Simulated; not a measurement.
# Ni4Sb4S4, PBE: a self-consistent calculation at fixed positions

Program: an electronic-structure code (development build), plane waves with its own PAW datasets. The cell is a known structure type with other elements put in, then strained and with its atoms displaced. It was generated, and needn't be a real material.

## Input

Lengths are in Å, energies in eV and positions fractional. Keys for the starting density, mixing and convergence are left out.

```yaml
crystal:
  lattice:
    - [5.88112, -0.15684, 0.066448]
    - [-0.15684, 5.858448, 0.152662]
    - [0.066448, 0.152662, 6.186254]
  atoms:
    - { symbol: Ni, position: [0.985796, 0.011231, 0.017224] }
    - { symbol: Ni, position: [0.510688, 0.004274, 0.491063] }
    - { symbol: Ni, position: [0.517701, 0.503627, 0.014509] }
    - { symbol: Ni, position: [0.997522, 0.495634, 0.516483] }
    - { symbol: Sb, position: [0.622521, 0.616518, 0.599985] }
    - { symbol: Sb, position: [0.875188, 0.379576, 0.093223] }
    - { symbol: Sb, position: [0.121679, 0.899616, 0.39784] }
    - { symbol: Sb, position: [0.372252, 0.118757, 0.888978] }
    - { symbol: S, position: [0.380461, 0.398846, 0.402598] }
    - { symbol: S, position: [0.107313, 0.628446, 0.873264] }
    - { symbol: S, position: [0.888006, 0.107067, 0.611013] }
    - { symbol: S, position: [0.61932, 0.886616, 0.097725] }
kpoints:
  mp_grid: { grid: [3, 3, 3], shift: [0.5, 0.5, 0.0] }
magnetization:
  spin_polarized: false
scf:
  occupations: { method: gaussian, width: 0.1033 }
  lower_state_search: "off"
hamiltonian:
  pseudopotentials: { kind: paw }
  xc: pbe
basis:
  ecutwfc: 420
```

## Result

- Free energy: -52906.7299 eV per cell, -4408.8942 eV per atom (its zero depends on the PAW datasets)
- Energy extrapolated to zero smearing: -52906.7162 eV per cell
- Valence electrons: 156
- k-points at the start of the run: 14
- Spin: not polarised

Electrons near each atom are the smooth valence density's integral over a sphere (radii in Å: Ni 1.38, Sb 1.40, S 1.32). The spheres may overlap, only waves up to 11 Å⁻¹ are summed, and the values aren't ionic charges.

| Atom | Electrons |
|---|---|
| Ni 1 | 17.96 |
| Ni 2 | 17.77 |
| Ni 3 | 17.82 |
| Ni 4 | 17.83 |
| Sb 5 | 13.33 |
| Sb 6 | 13.35 |
| Sb 7 | 13.29 |
| Sb 8 | 13.22 |
| S 9 | 5.48 |
| S 10 | 5.41 |
| S 11 | 5.46 |
| S 12 | 5.44 |

Long-wave Fourier components of the smooth valence density, as its integral over the cell times exp(-iG·r), in electrons:

| h k l | d, Å | Re | Im |
|---|---|---|---|
| 0 0 1 | 6.179 | -0.51 | -0.51 |
| 1 0 0 | 5.874 | 0.67 | 4.69 |
| 0 1 0 | 5.846 | 1.05 | -2.27 |
| 0 1 1 | 4.361 | -0.57 | -18.8 |
| 1 0 1 | 4.309 | 1.37 | -6.38 |
| 1 -1 0 | 4.261 | 1.79 | -13.2 |
| 1 0 -1 | 4.207 | -0.21 | 12.0 |
| 0 1 -1 | 4.141 | -0.13 | -12.3 |
| 1 1 0 | 4.036 | 0.63 | -17.0 |
| 1 -1 -1 | 3.541 | 33.2 | -2.89 |
| 1 -1 1 | 3.475 | 35.3 | 3.17 |
| 1 1 1 | 3.462 | 35.1 | -14.2 |
| 1 1 -1 | 3.301 | 36.0 | 9.33 |
| 0 0 2 | 3.089 | 67.0 | -6.09 |

This state isn't known to be the ground state.
